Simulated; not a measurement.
# Th4Pd2, PBE: a self-consistent calculation at fixed positions

Program: an electronic-structure code (development build), plane waves with its own PAW datasets. The cell is a known structure type with other elements put in, then strained and with its atoms displaced. It was generated, and needn't be a real material.

## Input

Lengths are in Å, energies in eV and positions fractional. Keys for the starting density, mixing and convergence are left out.

```yaml
crystal:
  lattice:
    - [-0.170038, -0.007476, 5.893805]
    - [3.79915, -3.741431, 2.84563]
    - [3.887782, 3.660026, -3.057489]
  atoms:
    - { symbol: Th, position: [0.664545, 0.498767, 0.841039] }
    - { symbol: Th, position: [0.140335, 0.198352, 0.499061] }
    - { symbol: Th, position: [0.33464, 0.503947, 0.183762] }
    - { symbol: Th, position: [0.833169, 0.819326, 0.500608] }
    - { symbol: Pd, position: [0.2479, 0.008471, 0.998647] }
    - { symbol: Pd, position: [0.753359, 0.980459, 0.993157] }
kpoints:
  mp_grid: { grid: [4, 4, 4], shift: [0.5, 0.5, 0.0] }
magnetization:
  spin_polarized: false
scf:
  occupations: { method: fermi_dirac }
  lower_state_search: "off"
hamiltonian:
  pseudopotentials: { kind: paw }
  xc: pbe
basis:
  ecutwfc: 420
```

## Result

- Free energy: -66883.2954 eV per cell, -11147.2159 eV per atom (its zero depends on the PAW datasets)
- Energy extrapolated to zero smearing: -66883.1730 eV per cell
- Valence electrons: 84
- k-points at the start of the run: 32
- Spin: not polarised

Electrons near each atom are the smooth valence density's integral over a sphere (radii in Å: Th 1.40, Pd 1.40). The spheres may overlap, only waves up to 11 Å⁻¹ are summed, and the values aren't ionic charges.

| Atom | Electrons |
|---|---|
| Th 1 | 8.56 |
| Th 2 | 8.54 |
| Th 3 | 8.56 |
| Th 4 | 8.54 |
| Pd 5 | 17.31 |
| Pd 6 | 17.31 |

Long-wave Fourier components of the smooth valence density, as the integral over the cell of the density times exp(-iG·r), in electrons:

| h k l | d, Å | Re | Im |
|---|---|---|---|
| 0 1 0 | 5.384 | 20.7 | 0.89 |
| 0 0 1 | 5.268 | 22.5 | 0.18 |
| 1 0 -1 | 4.804 | 0.30 | -0.11 |
| 1 1 -1 | 4.613 | -0.81 | -0.32 |
| 1 0 0 | 4.598 | 1.37 | 0.66 |
| 1 1 0 | 4.549 | -2.52 | -0.33 |
| 0 1 1 | 3.838 | 17.7 | 2.36 |
| 0 1 -1 | 3.696 | 17.6 | 0.09 |
| 1 -1 -1 | 3.034 | -8.57 | -1.58 |
| 1 0 -2 | 2.996 | 12.8 | 1.45 |
| 1 -1 0 | 2.945 | 12.9 | 0.90 |
| 2 1 -1 | 2.943 | -8.63 | 1.30 |
| 1 1 -2 | 2.914 | -11.7 | -1.12 |
| 1 2 0 | 2.907 | -14.2 | 0.01 |

This state isn't known to be the ground state.
